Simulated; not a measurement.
# CdSnNa2S4, r2SCAN: a self-consistent calculation at fixed positions

Program: an electronic-structure code (development build), plane waves with its own PAW datasets. The cell is strained, with displaced atoms. It was generated, and needn't be a real material.

## Input

Lengths are in Å, energies in eV and positions fractional. Keys for the starting density, mixing and convergence are left out.

```yaml
crystal:
  lattice:
    - [4.750236, 4.801678, 0.001874]
    - [4.607758, -4.661302, 0.103133]
    - [4.633259, 0.120551, -4.636591]
  atoms:
    - { symbol: Cd, position: [0.970932, 0.982266, 0.500961] }
    - { symbol: Sn, position: [0.301655, 0.796899, 0.942508] }
    - { symbol: Na, position: [0.79365, 0.185449, 0.039602] }
    - { symbol: Na, position: [0.515205, 0.465841, 0.496419] }
    - { symbol: S, position: [0.64631, 0.857158, 0.974058] }
    - { symbol: S, position: [0.109876, 0.440699, 0.018877] }
    - { symbol: S, position: [0.282217, 0.070268, 0.566831] }
    - { symbol: S, position: [0.941938, 0.634927, 0.446834] }
kpoints:
  mp_grid: { grid: [4, 4, 4], shift: [0.0, 0.5, 0.5] }
magnetization:
  spin_polarized: false
scf:
  occupations: { method: fermi_dirac }
  lower_state_search: "off"
hamiltonian:
  pseudopotentials: { kind: paw }
  xc: r2scan
basis:
  ecutwfc: 500
```

## Result

- Free energy: -20913.4854 eV per cell, -2614.1857 eV per atom (its zero depends on the PAW datasets)
- Energy extrapolated to zero smearing: -20913.4853 eV per cell
- Valence electrons: 76
- k-points at the start of the run: 32
- Spin: not polarised

Electrons near each atom are the smooth valence density's integral over a sphere (radii in Å: Cd 1.40, Sn 1.40, Na 1.40, S 1.32). The spheres may overlap, only waves up to 11 Å⁻¹ are summed, and the values aren't ionic charges.

| Atom | Electrons |
|---|---|
| Cd 1 | 18.81 |
| Sn 2 | 12.32 |
| Na 3 | 8.24 |
| Na 4 | 8.24 |
| S 5 | 5.37 |
| S 6 | 5.36 |
| S 7 | 5.42 |
| S 8 | 5.30 |

Long-wave Fourier components of the smooth valence density, as the integral over the cell of the density times exp(-iG·r), in electrons:

| h k l | d, Å | Re | Im |
|---|---|---|---|
| 1 0 1 | 5.480 | -5.89 | -7.48 |
| 1 0 0 | 5.479 | 12.1 | -1.55 |
| 0 1 0 | 5.448 | 15.5 | 7.41 |
| 0 1 1 | 5.296 | -10.2 | 7.64 |
| 1 -1 0 | 4.729 | 5.63 | 3.66 |
| 0 0 1 | 4.687 | -6.38 | 2.34 |
| 1 1 1 | 4.677 | -5.82 | -6.70 |
| 2 0 1 | 3.377 | -33.1 | -8.13 |
| 1 -1 1 | 3.366 | -33.9 | 16.2 |
| 1 1 0 | 3.347 | 23.7 | 0.90 |
| 1 -1 -1 | 3.293 | -35.4 | 17.5 |
| 0 2 1 | 3.276 | -34.3 | 2.79 |
| 1 1 2 | 3.276 | 23.8 | 3.39 |
| 2 -1 1 | 2.882 | -12.6 | 1.89 |

This state isn't known to be the ground state.
